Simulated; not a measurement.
# La2Ni2O2Ga2, r2SCAN: a self-consistent calculation at fixed positions

Program: an electronic-structure code (development build), plane waves with its own PAW datasets. The cell is a known structure type with other elements put in, at an estimated volume. It was generated, and needn't be a real material.

## Input

Lengths are in Å, energies in eV and positions fractional. Keys for the starting density, mixing and convergence are left out.

```yaml
crystal:
  lattice:
    - [4.044978, 0.0, 0.0]
    - [0.0, 4.044978, 0.0]
    - [0.0, 0.0, 8.097754]
  atoms:
    - { symbol: La, position: [0.25, 0.25, 0.1531] }
    - { symbol: La, position: [0.75, 0.75, 0.8469] }
    - { symbol: Ni, position: [0.75, 0.25, 0.5] }
    - { symbol: Ni, position: [0.25, 0.75, 0.5] }
    - { symbol: O, position: [0.75, 0.25, 0.0] }
    - { symbol: O, position: [0.25, 0.75, 0.0] }
    - { symbol: Ga, position: [0.25, 0.25, 0.626] }
    - { symbol: Ga, position: [0.75, 0.75, 0.374] }
kpoints:
  mp_grid: { grid: [5, 5, 3], shift: [0.0, 0.0, 0.0] }
magnetization:
  spin_polarized: false
scf:
  occupations: { method: fermi_dirac, width: 0.0305 }
  lower_state_search: "off"
hamiltonian:
  pseudopotentials: { kind: paw }
  xc: r2scan
basis:
  ecutwfc: 500
```

## Result

- Free energy: -32946.3241 eV per cell, -4118.2905 eV per atom (its zero depends on the PAW datasets)
- Energy extrapolated to zero smearing: -32946.3231 eV per cell
- Valence electrons: 96
- k-points at the start of the run: 12
- Spin: not polarised

Electrons near each atom are the smooth valence density's integral over a sphere (radii in Å: La 1.40, Ni 1.38, O 0.95, Ga 1.40). The spheres may overlap, only waves up to 11 Å⁻¹ are summed, and the values aren't ionic charges.

| Atom | Electrons |
|---|---|
| La 1 | 8.26 |
| La 2 | 8.26 |
| Ni 3 | 17.89 |
| Ni 4 | 17.89 |
| O 5 | 5.75 |
| O 6 | 5.75 |
| Ga 7 | 12.52 |
| Ga 8 | 12.52 |

Long-wave Fourier components of the smooth valence density, as its integral over the cell times exp(-iG·r), in electrons:

| h k l | d, Å | Re | Im |
|---|---|---|---|
| 0 0 1 | 8.098 | -29.4 | 0.00 |
| 0 0 2 | 4.049 | 36.8 | 0.00 |
| 0 1 1 | 3.619 | 5.51 | 0.00 |
| 0 1 -1 | 3.619 | -5.51 | 0.00 |
| 1 0 1 | 3.619 | 5.51 | 0.00 |
| 1 0 -1 | 3.619 | -5.51 | 0.00 |
| 0 1 2 | 2.862 | -24.7 | 0.00 |
| 0 1 -2 | 2.862 | 24.7 | 0.00 |
| 1 0 2 | 2.862 | -24.7 | 0.00 |
| 1 0 -2 | 2.862 | 24.7 | 0.00 |
| 1 1 0 | 2.860 | 10.4 | 0.00 |
| 1 -1 0 | 2.860 | -10.4 | 0.00 |
| 0 0 3 | 2.699 | -11.2 | 0.00 |
| 1 1 1 | 2.697 | -9.11 | 0.00 |

This state isn't known to be the ground state.
